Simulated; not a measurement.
# Cd4P6Cl2, r2SCAN: a self-consistent calculation at fixed positions

Program: an electronic-structure code (development build), plane waves with its own PAW datasets. The cell is strained, with displaced atoms. It was generated, and needn't be a real material.

## Input

Lengths are in Å, energies in eV and positions fractional. Keys for the starting density, mixing and convergence are left out.

```yaml
crystal:
  lattice:
    - [4.074695, 4.581477, -0.005552]
    - [4.05772, -4.566419, 0.043148]
    - [1.409499, 0.042897, -7.526612]
  atoms:
    - { symbol: Cd, position: [0.147127, 0.839211, 0.014106] }
    - { symbol: Cd, position: [0.857055, 0.211153, 0.485939] }
    - { symbol: Cd, position: [0.645659, 0.37468, 0.897897] }
    - { symbol: Cd, position: [0.357354, 0.617144, 0.408433] }
    - { symbol: P, position: [0.172017, 0.103575, 0.694146] }
    - { symbol: P, position: [0.065628, 0.176883, 0.196518] }
    - { symbol: P, position: [0.018433, 0.464595, 0.950685] }
    - { symbol: P, position: [0.44659, 0.001215, 0.437515] }
    - { symbol: P, position: [0.40752, 0.303575, 0.210839] }
    - { symbol: P, position: [0.308719, 0.366727, 0.739492] }
    - { symbol: Cl, position: [0.60588, 0.884956, 0.998318] }
    - { symbol: Cl, position: [0.917102, 0.589283, 0.506242] }
kpoints:
  mp_grid: { grid: [3, 3, 3], shift: [0.0, 0.5, 0.0] }
magnetization:
  spin_polarized: false
scf:
  occupations: { method: fermi_dirac }
  lower_state_search: "off"
hamiltonian:
  pseudopotentials: { kind: paw }
  xc: r2scan
basis:
  ecutwfc: 500
```

## Result

- Free energy: -39796.7851 eV per cell, -3316.3988 eV per atom (its zero depends on the PAW datasets)
- Energy extrapolated to zero smearing: -39796.7817 eV per cell
- Valence electrons: 124
- k-points at the start of the run: 14
- Spin: not polarised

Electrons near each atom are the smooth valence density's integral over a sphere (radii in Å: Cd 1.40, P 1.39, Cl 1.28). The spheres may overlap, only waves up to 11 Å⁻¹ are summed, and the values aren't ionic charges.

| Atom | Electrons |
|---|---|
| Cd 1 | 18.69 |
| Cd 2 | 18.83 |
| Cd 3 | 18.81 |
| Cd 4 | 18.78 |
| P 5 | 4.98 |
| P 6 | 4.60 |
| P 7 | 4.51 |
| P 8 | 4.34 |
| P 9 | 4.60 |
| P 10 | 5.11 |
| Cl 11 | 6.17 |
| Cl 12 | 6.29 |

Long-wave Fourier components of the smooth valence density, as its integral over the cell times exp(-iG·r), in electrons:

| h k l | d, Å | Re | Im |
|---|---|---|---|
| 0 0 1 | 7.533 | 0.12 | -2.14 |
| 1 0 0 | 6.027 | 1.21 | -5.83 |
| 0 1 0 | 6.017 | -11.4 | -8.89 |
| 1 0 1 | 5.071 | -15.6 | -2.83 |
| 0 1 1 | 5.025 | 19.5 | 6.68 |
| 1 -1 0 | 4.574 | -17.5 | -1.69 |
| 0 1 -1 | 4.433 | -3.67 | 14.0 |
| 1 0 -1 | 4.410 | 9.56 | -3.15 |
| 1 1 0 | 4.000 | 43.7 | -6.22 |
| 1 -1 1 | 3.928 | 21.7 | -39.7 |
| 1 -1 -1 | 3.891 | -12.6 | -42.7 |
| 1 1 1 | 3.829 | 2.64 | 1.70 |
| 0 0 2 | 3.766 | 44.7 | 26.8 |
| 1 0 2 | 3.420 | 5.27 | -10.5 |

This state isn't known to be the ground state.
